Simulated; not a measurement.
# TeO4H4, r2SCAN50: a self-consistent calculation at fixed positions

Program: an electronic-structure code (development build), plane waves with its own PAW datasets. The system is an isolated atom, molecule or cluster in a periodic box.

## Input

Lengths are in Å, energies in eV and positions fractional. Keys for the starting density, mixing and convergence are left out.

```yaml
crystal:
  lattice:
    - [15.30721, 0.0, 0.0]
    - [0.0, 15.30721, 0.0]
    - [0.0, 0.0, 15.30721]
  atoms:
    - { symbol: Te, position: [0.5, 0.5, 0.5] }
    - { symbol: O, position: [0.573691218, 0.573691218, 0.573691218] }
    - { symbol: H, position: [0.565685521, 0.565685521, 0.636095185] }
    - { symbol: O, position: [0.573691218, 0.426308782, 0.426308782] }
    - { symbol: H, position: [0.612625297, 0.387374703, 0.457784367] }
    - { symbol: O, position: [0.426308782, 0.573691218, 0.426308782] }
    - { symbol: H, position: [0.387374703, 0.612625297, 0.457784367] }
    - { symbol: O, position: [0.426308782, 0.426308782, 0.573691218] }
    - { symbol: H, position: [0.434314479, 0.434314479, 0.636095185] }
kpoints:
  mp_grid: { grid: [1, 1, 1], shift: [0, 0, 0] }
magnetization:
  spin_polarized: false
scf:
  occupations: { method: gaussian, width: 0.0633 }
hamiltonian:
  pseudopotentials: { kind: paw }
  xc: r2scan50
basis:
  ecutwfc: 500
```

## Result

- Free energy: -9323.5116 eV per cell, -1035.9457 eV per atom (its zero depends on the PAW datasets)
- Valence electrons: 44
- k-points at the start of the run: 1
- Spin: not polarised

Electrons near each atom are the smooth valence density's integral over a sphere (radii in Å: Te 1.40, O 0.95, H 0.66). The spheres may overlap, only waves up to 11 Å⁻¹ are summed, and the values aren't ionic charges.

| Atom | Electrons |
|---|---|
| Te 1 | 14.51 |
| O 2 | 5.91 |
| H 3 | 1.04 |
| O 4 | 5.92 |
| H 5 | 1.03 |
| O 6 | 5.92 |
| H 7 | 1.03 |
| O 8 | 5.91 |
| H 9 | 1.04 |

Long-wave Fourier components of the smooth valence density, as its integral over the cell times exp(-iG·r), in electrons:

| h k l | d, Å | Re | Im |
|---|---|---|---|
| 0 0 1 | 15.307 | -40.0 | 0.66 |
| 0 1 0 | 15.307 | -40.0 | 0.00 |
| 1 0 0 | 15.307 | -40.0 | 0.00 |
| 0 1 1 | 10.824 | 36.5 | -0.65 |
| 0 1 -1 | 10.824 | 36.5 | 0.65 |
| 1 0 1 | 10.824 | 36.5 | -0.65 |
| 1 0 -1 | 10.824 | 36.5 | 0.65 |
| 1 1 0 | 10.824 | 36.9 | 0.00 |
| 1 -1 0 | 10.824 | 36.2 | 0.00 |
| 1 1 1 | 8.838 | -33.8 | -1.93 |
| 1 1 -1 | 8.838 | -33.8 | 1.93 |
| 1 -1 1 | 8.838 | -33.0 | 3.20 |
| 1 -1 -1 | 8.838 | -33.0 | -3.20 |
| 0 0 2 | 7.654 | 29.5 | -0.69 |

This state isn't known to be the ground state.
